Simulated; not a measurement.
# CdIn2Te4, a composed functional: a self-consistent calculation at fixed positions

Program: an electronic-structure code (development build), plane waves with its own PAW datasets. The cell is a slab in vacuum. It was generated, and needn't be a real material.

## Input

Lengths are in Å, energies in eV and positions fractional. Keys for the starting density, mixing and convergence are left out.

```yaml
crystal:
  lattice:
    - [6.202072, 0.0, 0.0]
    - [3.273032, -6.710649, 0.0]
    - [0.0, 0.0, 21.29618637]
  atoms:
    - { symbol: Cd, position: [0.959816, 0.07625, 0.43544134] }
    - { symbol: In, position: [0.330974, 0.316608, 0.5652814] }
    - { symbol: In, position: [0.65202, 0.698671, 0.50467528] }
    - { symbol: Te, position: [0.236774, 0.983121, 0.54240467] }
    - { symbol: Te, position: [0.536736, 0.400475, 0.46103375] }
    - { symbol: Te, position: [0.843044, 0.794971, 0.3991325] }
    - { symbol: Te, position: [0.949668, 0.605596, 0.60086751] }
kpoints:
  mp_grid: { grid: [3, 3, 1], shift: [0.5, 0.0, 0.0] }
magnetization:
  spin_polarized: false
scf:
  occupations: { method: gaussian, width: 0.0277 }
  lower_state_search: "off"
hamiltonian:
  pseudopotentials: { kind: paw }
  xc: { exchange: { b88: 0.7, rpbe: 0.3 }, correlation: pbesol }
efield:
  axis: 3
  dipole_correction: true
basis:
  ecutwfc: 420
```

## Result

- Free energy: -47555.9966 eV per cell, -6793.7138 eV per atom (its zero depends on the PAW datasets)
- Energy extrapolated to zero smearing: -47555.9966 eV per cell
- Valence electrons: 110
- k-points at the start of the run: 5
- Spin: not polarised

Electrons near each atom are the smooth valence density's integral over a sphere (radii in Å: Cd 1.40, In 1.40, Te 1.40). The spheres may overlap, only waves up to 11 Å⁻¹ are summed, and the values aren't ionic charges.

| Atom | Electrons |
|---|---|
| Cd 1 | 18.78 |
| In 2 | 11.50 |
| In 3 | 11.59 |
| Te 4 | 14.18 |
| Te 5 | 14.16 |
| Te 6 | 14.15 |
| Te 7 | 14.25 |

Long-wave Fourier components of the smooth valence density, as its integral over the cell times exp(-iG·r), in electrons:

| h k l | d, Å | Re | Im |
|---|---|---|---|
| 0 0 1 | 21.296 | -98.7 | -2.03 |
| 0 0 2 | 10.648 | 69.5 | 3.71 |
| 0 0 3 | 7.099 | -32.9 | -4.75 |
| 0 1 0 | 6.711 | 3.28 | 7.82 |
| 0 1 1 | 6.400 | -2.63 | -15.7 |
| 0 1 -1 | 6.400 | -4.63 | 5.61 |
| 1 1 0 | 5.684 | -2.36 | 2.91 |
| 0 1 2 | 5.677 | 3.41 | 15.1 |
| 0 1 -2 | 5.677 | 4.98 | -18.0 |
| 1 0 0 | 5.574 | 13.9 | 8.93 |
| 1 1 1 | 5.492 | 2.96 | -13.9 |
| 1 1 -1 | 5.492 | -4.16 | 14.1 |
| 1 0 1 | 5.393 | 4.17 | -8.76 |
| 1 0 -1 | 5.393 | -22.8 | -4.54 |

This state isn't known to be the ground state.
